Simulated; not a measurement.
# Sm2S2, r2SCAN: a self-consistent calculation at fixed positions

Program: an electronic-structure code (development build), plane waves with its own PAW datasets. The cell matches entry 9008719 of the Crystallography Open Database, at 0.993 times its volume per atom.

## Input

Lengths are in Å, energies in eV and positions fractional. Keys for the starting density, mixing and convergence are left out.

```yaml
crystal:
  lattice:
    - [2.9784182, 2.9784182, 5.9568364]
    - [-2.9784182, 2.9784182, 0.0]
    - [2.9784182, 2.9784182, 0.0]
  atoms:
    - { symbol: Sm, position: [0.0, 0.0, 0.0], spin: 5.0 }
    - { symbol: Sm, position: [0.5, 0.5, 0.0], spin: 5.0 }
    - { symbol: S, position: [0.0, 0.5, 0.5], spin: 0.0 }
    - { symbol: S, position: [0.5, 0.0, 0.5], spin: 0.0 }
kpoints:
  mp_grid: { grid: [3, 4, 5], shift: [0.5, 0.5, 0.5] }
magnetization:
  spin_polarized: true
scf:
  occupations: { method: fermi_dirac }
hamiltonian:
  pseudopotentials: { kind: paw }
  xc: r2scan
basis:
  ecutwfc: 500
```

## Result

- Free energy: -18337.9109 eV per cell, -4584.4777 eV per atom (its zero depends on the PAW datasets)
- Energy extrapolated to zero smearing: -18337.8420 eV per cell
- Valence electrons: 44
- k-points at the start of the run: 30 (the crystal's symmetry wasn't imposed)
- Spin: collinear
- Total spin moment of the cell: about 11.8 μB

Electrons near each atom are the smooth valence density's integral over a sphere (radii in Å: Sm 1.40, S 1.32). The spheres may overlap, only waves up to 11 Å⁻¹ are summed, and the values aren't ionic charges. The spin moments are the program's own, from other spheres that don't overlap.

| Atom | Electrons | Spin moment, μB |
|---|---|---|
| Sm 1 | 13.72 | 5.72 |
| Sm 2 | 13.72 | 5.72 |
| S 3 | 5.40 | -0.06 |
| S 4 | 5.40 | -0.06 |

Long-wave Fourier components of the smooth valence density, as its integral over the cell times exp(-iG·r), in electrons:

| h k l | d, Å | Re | Im |
|---|---|---|---|
| 0 0 1 | 3.439 | 13.1 | 0.00 |
| 1 1 0 | 3.439 | 13.1 | 0.00 |
| 1 -1 0 | 3.439 | 13.1 | 0.00 |
| 2 0 1 | 3.439 | 13.1 | 0.00 |
| 1 1 1 | 2.978 | 22.8 | 0.00 |
| 1 -1 1 | 2.978 | 22.8 | 0.00 |
| 2 0 0 | 2.978 | 22.8 | 0.00 |
| 0 2 0 | 2.106 | 13.4 | 0.00 |
| 1 1 -1 | 2.106 | 13.4 | 0.00 |
| 1 -1 -1 | 2.106 | 13.4 | 0.00 |
| 2 0 2 | 2.106 | 13.3 | 0.00 |
| 3 1 1 | 2.106 | 13.4 | 0.00 |
| 3 -1 1 | 2.106 | 13.4 | 0.00 |
| 1 2 0 | 1.986 | 0.04 | 0.00 |

This state isn't known to be the ground state. An open f shell has many self-consistent states, and a run often ends in a higher one.
